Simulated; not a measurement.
# Sm2Cr2C8, r2SCAN: a self-consistent calculation at fixed positions

Program: an electronic-structure code (development build), plane waves with its own PAW datasets. The cell is disordered. It was generated, and needn't be a real material.

## Input

Lengths are in Å, energies in eV and positions fractional. Keys for the starting density, mixing and convergence are left out.

```yaml
crystal:
  lattice:
    - [5.755233, 0.992604, -1.084513]
    - [-0.049834, 5.768528, 0.75048]
    - [-0.020334, -0.51769, 5.296639]
  atoms:
    - { symbol: Sm, position: [0.805097, 0.300501, 0.392713] }
    - { symbol: Sm, position: [0.353849, 0.50907, 0.863696] }
    - { symbol: Cr, position: [0.503739, 0.982842, 0.044162] }
    - { symbol: Cr, position: [0.06134, 0.907334, 0.117883] }
    - { symbol: C, position: [0.780782, 0.784389, 0.391126] }
    - { symbol: C, position: [0.991904, 0.89359, 0.670925] }
    - { symbol: C, position: [0.2128, 0.250028, 0.222326] }
    - { symbol: C, position: [0.88673, 0.533722, 0.830809] }
    - { symbol: C, position: [0.68817, 0.825317, 0.724715] }
    - { symbol: C, position: [0.428802, 0.162848, 0.54365] }
    - { symbol: C, position: [0.154095, 0.5509, 0.354448] }
    - { symbol: C, position: [0.500067, 0.679713, 0.450176] }
kpoints:
  mp_grid: { grid: [3, 3, 4], shift: [0.0, 0.0, 0.5] }
magnetization:
  spin_polarized: false
scf:
  occupations: { method: fermi_dirac }
  lower_state_search: standard
hamiltonian:
  pseudopotentials: { kind: paw }
  xc: r2scan
basis:
  ecutwfc: 500
```

## Result

- Free energy: -25258.0103 eV per cell, -2104.8342 eV per atom (its zero depends on the PAW datasets)
- Energy extrapolated to zero smearing: -25257.7527 eV per cell
- Valence electrons: 92
- k-points at the start of the run: 18
- Spin: not polarised

Electrons near each atom are the smooth valence density's integral over a sphere (radii in Å: Sm 1.40, Cr 1.40, C 1.06). The spheres may overlap, only waves up to 11 Å⁻¹ are summed, and the values aren't ionic charges.

| Atom | Electrons |
|---|---|
| Sm 1 | 13.64 |
| Sm 2 | 13.64 |
| Cr 3 | 12.96 |
| Cr 4 | 12.93 |
| C 5 | 3.40 |
| C 6 | 3.33 |
| C 7 | 3.42 |
| C 8 | 3.24 |
| C 9 | 3.42 |
| C 10 | 3.22 |
| C 11 | 3.30 |
| C 12 | 3.33 |

Long-wave Fourier components of the smooth valence density, as its integral over the cell times exp(-iG·r), in electrons:

| h k l | d, Å | Re | Im |
|---|---|---|---|
| 1 0 0 | 5.758 | -2.75 | -1.27 |
| 0 1 0 | 5.754 | 4.07 | 3.38 |
| 0 0 1 | 5.203 | 7.98 | -8.73 |
| 1 1 0 | 4.397 | 5.08 | 6.05 |
| 1 0 -1 | 4.335 | -10.2 | -6.51 |
| 0 1 1 | 3.982 | 5.04 | -2.09 |
| 1 -1 0 | 3.807 | -2.75 | 2.02 |
| 0 1 -1 | 3.748 | 16.5 | 20.9 |
| 1 1 -1 | 3.562 | 4.94 | 10.4 |
| 1 0 1 | 3.514 | -2.91 | -23.8 |
| 1 -1 -1 | 3.371 | 9.18 | -9.09 |
| 1 1 1 | 3.187 | -10.4 | 3.87 |
| 2 0 0 | 2.879 | 6.77 | 6.74 |
| 0 2 0 | 2.877 | 10.5 | 13.0 |

This state isn't known to be the ground state.
